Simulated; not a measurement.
# Sr2F12Pb2, PBE: a self-consistent calculation at fixed positions

Program: an electronic-structure code (development build), plane waves with its own PAW datasets. The cell is strained, with displaced atoms. It was generated, and needn't be a real material.

## Input

Lengths are in Å, energies in eV and positions fractional. Keys for the starting density, mixing and convergence are left out.

```yaml
crystal:
  lattice:
    - [5.31599, 0.055223, -0.089586]
    - [0.055223, 5.173512, -0.039043]
    - [-0.154068, -0.067146, 8.814279]
  atoms:
    - { symbol: Sr, position: [0.987628, 0.004003, 0.004162] }
    - { symbol: Sr, position: [0.003651, 0.010053, 0.498517] }
    - { symbol: F, position: [0.196486, 0.195502, 0.247436] }
    - { symbol: F, position: [0.798657, 0.203439, 0.748422] }
    - { symbol: F, position: [0.806038, 0.812086, 0.236748] }
    - { symbol: F, position: [0.192395, 0.809863, 0.747234] }
    - { symbol: F, position: [0.797994, 0.803747, 0.756846] }
    - { symbol: F, position: [0.178949, 0.814848, 0.249252] }
    - { symbol: F, position: [0.189011, 0.208375, 0.747502] }
    - { symbol: F, position: [0.795753, 0.173634, 0.242519] }
    - { symbol: F, position: [0.995777, 0.491084, 0.499792] }
    - { symbol: F, position: [0.49843, 0.003999, 0.001465] }
    - { symbol: F, position: [0.496659, 0.504975, 0.003319] }
    - { symbol: F, position: [0.493888, 0.503311, 0.50473] }
    - { symbol: Pb, position: [0.493205, 0.505171, 0.247845] }
    - { symbol: Pb, position: [0.505399, 0.497943, 0.747914] }
kpoints:
  mp_grid: { grid: [4, 4, 2], shift: [0.5, 0.0, 0.0] }
magnetization:
  spin_polarized: false
scf:
  occupations: { method: gaussian, width: 0.0151 }
  lower_state_search: "off"
hamiltonian:
  pseudopotentials: { kind: paw }
  xc: pbe
basis:
  ecutwfc: 420
```

## Result

- Free energy: -40602.7250 eV per cell, -2537.6703 eV per atom (its zero depends on the PAW datasets)
- Energy extrapolated to zero smearing: -40602.7237 eV per cell
- Valence electrons: 132
- k-points at the start of the run: 16
- Spin: not polarised

Electrons near each atom are the smooth valence density's integral over a sphere (radii in Å: Sr 1.40, F 0.96, Pb 1.40). The spheres may overlap, only waves up to 11 Å⁻¹ are summed, and the values aren't ionic charges.

| Atom | Electrons |
|---|---|
| Sr 1 | 7.98 |
| Sr 2 | 7.97 |
| F 3 | 6.65 |
| F 4 | 6.66 |
| F 5 | 6.63 |
| F 6 | 6.63 |
| F 7 | 6.64 |
| F 8 | 6.65 |
| F 9 | 6.64 |
| F 10 | 6.64 |
| F 11 | 6.65 |
| F 12 | 6.62 |
| F 13 | 6.68 |
| F 14 | 6.68 |
| Pb 15 | 11.78 |
| Pb 16 | 11.82 |

Long-wave Fourier components of the smooth valence density, as its integral over the cell times exp(-iG·r), in electrons:

| h k l | d, Å | Re | Im |
|---|---|---|---|
| 0 0 1 | 8.810 | 1.04 | -0.27 |
| 1 0 0 | 5.313 | -2.32 | 0.60 |
| 0 1 0 | 5.172 | -1.70 | -0.87 |
| 1 0 -1 | 4.620 | -12.2 | 2.22 |
| 0 1 -1 | 4.489 | 12.8 | 3.36 |
| 1 0 1 | 4.482 | -13.6 | 0.98 |
| 0 1 1 | 4.432 | 14.3 | -1.37 |
| 0 0 2 | 4.405 | -31.7 | -3.37 |
| 1 1 0 | 3.745 | 34.1 | 0.78 |
| 1 -1 0 | 3.668 | 34.7 | 1.79 |
| 1 1 -1 | 3.490 | -2.45 | 2.24 |
| 1 0 -2 | 3.449 | -0.42 | -0.68 |
| 1 1 1 | 3.404 | 1.57 | 1.17 |
| 1 -1 -1 | 3.402 | 0.09 | 1.36 |

This state isn't known to be the ground state.
